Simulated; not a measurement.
# BaNd2VO5, r2SCAN: a self-consistent calculation at fixed positions

Program: an electronic-structure code (development build), plane waves with its own PAW datasets. The cell is a known structure type with other elements put in, at an estimated volume. It was generated, and needn't be a real material.

## Input

Lengths are in Å, energies in eV and positions fractional. Keys for the starting density, mixing and convergence are left out.

```yaml
crystal:
  lattice:
    - [0.0, 6.063924, 0.0]
    - [3.877002, 0.0, 0.0]
    - [1.938501, 3.031962, -6.006909]
  symmetry: { detect: false, time_reversal: true }
  atoms:
    - { symbol: Ba, position: [0.0, 0.0, 0.0] }
    - { symbol: Nd, position: [0.7031, 0.2031, 0.5938], spin: 3.0 }
    - { symbol: Nd, position: [0.2969, 0.7969, 0.4062], spin: 3.0 }
    - { symbol: V, position: [0.5, 0.5, 0.0], spin: 2.0 }
    - { symbol: O, position: [0.5, 0.0, 0.0] }
    - { symbol: O, position: [0.11, 0.354, 0.292] }
    - { symbol: O, position: [0.598, 0.354, 0.292] }
    - { symbol: O, position: [0.89, 0.646, 0.708] }
    - { symbol: O, position: [0.402, 0.646, 0.708] }
kpoints:
  mp_grid: { grid: [4, 5, 3], shift: [0.5, 0.0, 0.5] }
magnetization:
  spin_polarized: true
  magnetic_field: -170.26
scf:
  occupations: { method: fermi_dirac, width: 0.0508 }
  lower_state_search: standard
hamiltonian:
  pseudopotentials: { kind: paw }
  xc: r2scan
basis:
  ecutwfc: 500
```

## Result

- Free energy: -26430.4841 eV per cell, -2936.7205 eV per atom (its zero depends on the PAW datasets)
- Energy extrapolated to zero smearing: -26430.4679 eV per cell
- Valence electrons: 81
- k-points at the start of the run: 30
- Spin: collinear
- Total spin moment of the cell: about -9.0 μB

Electrons near each atom are the smooth valence density's integral over a sphere (radii in Å: Ba 1.40, Nd 1.40, V 1.40, O 0.95). The spheres may overlap, only waves up to 11 Å⁻¹ are summed, and the values aren't ionic charges. The spin moments are the program's own, from other spheres that don't overlap.

| Atom | Electrons | Spin moment, μB |
|---|---|---|
| Ba 1 | 7.33 | -0.02 |
| Nd 2 | 11.55 | -3.03 |
| Nd 3 | 11.55 | -3.03 |
| V 4 | 12.47 | -1.82 |
| O 5 | 5.82 | -0.01 |
| O 6 | 5.66 | 0.02 |
| O 7 | 5.66 | 0.02 |
| O 8 | 5.66 | 0.02 |
| O 9 | 5.66 | 0.02 |

Long-wave Fourier components of the smooth valence density, as its integral over the cell times exp(-iG·r), in electrons:

| h k l | d, Å | Re | Im |
|---|---|---|---|
| 0 0 1 | 6.007 | -0.20 | 0.00 |
| 1 0 0 | 5.413 | -16.6 | 0.00 |
| 1 0 1 | 5.413 | -16.6 | 0.00 |
| 0 1 0 | 3.690 | -7.35 | 0.00 |
| 0 1 1 | 3.690 | -7.35 | 0.00 |
| 1 0 2 | 3.342 | 2.55 | 0.00 |
| 1 0 -1 | 3.342 | 2.55 | 0.00 |
| 1 1 1 | 3.266 | -6.01 | -0.01 |
| 1 -1 0 | 3.266 | -6.01 | 0.01 |
| 2 0 1 | 3.032 | 11.4 | 0.00 |
| 0 0 2 | 3.003 | 5.53 | 0.00 |
| 1 1 0 | 2.870 | 17.0 | 0.01 |
| 1 1 2 | 2.870 | 17.0 | 0.01 |
| 1 -1 1 | 2.870 | 17.0 | -0.01 |

This state isn't known to be the ground state. An open f shell has many self-consistent states, and a run often ends in a higher one.
